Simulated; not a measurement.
# La3Br3GaGdAl2B2, a composed functional: a self-consistent calculation at fixed positions

Program: an electronic-structure code (development build), plane waves with its own PAW datasets. The cell is a stack of two films. It was generated, and needn't be a real material.

## Input

Lengths are in Å, energies in eV and positions fractional. Keys for the starting density, mixing and convergence are left out.

```yaml
crystal:
  lattice:
    - [6.174831, -0.029285, -0.016095]
    - [0.030645, -6.469821, -0.014602]
    - [-0.021727, 0.018837, 8.335824]
  atoms:
    - { symbol: La, position: [0.34902, 0.155508, 0.177378] }
    - { symbol: La, position: [0.856841, 0.688687, 0.197358] }
    - { symbol: La, position: [0.387226, 0.697616, 0.522269] }
    - { symbol: Br, position: [0.38836, 0.143246, 0.508142] }
    - { symbol: Br, position: [0.858528, 0.171551, 0.168967] }
    - { symbol: Br, position: [0.852132, 0.669208, 0.54391] }
    - { symbol: Ga, position: [0.37174, 0.669683, 0.153728] }
    - { symbol: Gd, position: [0.795703, 0.345927, 0.841684] }
    - { symbol: Al, position: [0.473036, 0.673531, 0.879617] }
    - { symbol: Al, position: [0.152031, 0.013353, 0.862595] }
    - { symbol: B, position: [0.086285, 0.669782, 0.875299] }
    - { symbol: B, position: [0.516669, 0.022477, 0.857762] }
kpoints:
  mp_grid: { grid: [3, 3, 2], shift: [0.0, 0.0, 0.0] }
magnetization:
  spin_polarized: false
scf:
  occupations: { method: fermi_dirac }
  lower_state_search: "off"
hamiltonian:
  pseudopotentials: { kind: paw }
  xc: { exchange: { slater: 0.17, rpbe: 0.83 }, correlation: lyp }
basis:
  ecutwfc: 420
```

## Result

- Free energy: -41365.4366 eV per cell, -3447.1197 eV per atom (its zero depends on the PAW datasets)
- Energy extrapolated to zero smearing: -41365.0548 eV per cell
- Valence electrons: 97
- k-points at the start of the run: 10
- Spin: not polarised

Electrons near each atom are the smooth valence density's integral over a sphere (radii in Å: La 1.40, Br 1.40, Ga 1.40, Gd 1.40, Al 1.40, B 1.15). The spheres may overlap, only waves up to 11 Å⁻¹ are summed, and the values aren't ionic charges.

| Atom | Electrons |
|---|---|
| La 1 | 8.26 |
| La 2 | 8.22 |
| La 3 | 8.23 |
| Br 4 | 6.17 |
| Br 5 | 6.17 |
| Br 6 | 6.17 |
| Ga 7 | 12.15 |
| Gd 8 | 15.87 |
| Al 9 | 2.24 |
| Al 10 | 2.09 |
| B 11 | 2.40 |
| B 12 | 2.44 |

Long-wave Fourier components of the smooth valence density, as its integral over the cell times exp(-iG·r), in electrons:

| h k l | d, Å | Re | Im |
|---|---|---|---|
| 0 0 1 | 8.336 | 11.9 | -8.01 |
| 0 1 0 | 6.470 | -9.80 | 5.68 |
| 1 0 0 | 6.175 | -8.54 | 2.72 |
| 0 1 -1 | 5.122 | -13.8 | -3.86 |
| 0 1 1 | 5.100 | 8.26 | -13.1 |
| 1 0 -1 | 4.974 | 17.9 | 0.59 |
| 1 0 1 | 4.949 | -8.44 | 11.9 |
| 1 1 0 | 4.488 | 6.65 | -13.8 |
| 1 -1 0 | 4.446 | -15.4 | -5.13 |
| 0 0 2 | 4.168 | -6.76 | -7.75 |
| 1 1 -1 | 3.963 | 3.67 | -8.92 |
| 1 1 1 | 3.940 | 17.4 | -0.53 |
| 1 -1 -1 | 3.924 | -14.9 | 15.6 |
| 1 -1 1 | 3.922 | -2.36 | -9.07 |

This state isn't known to be the ground state.
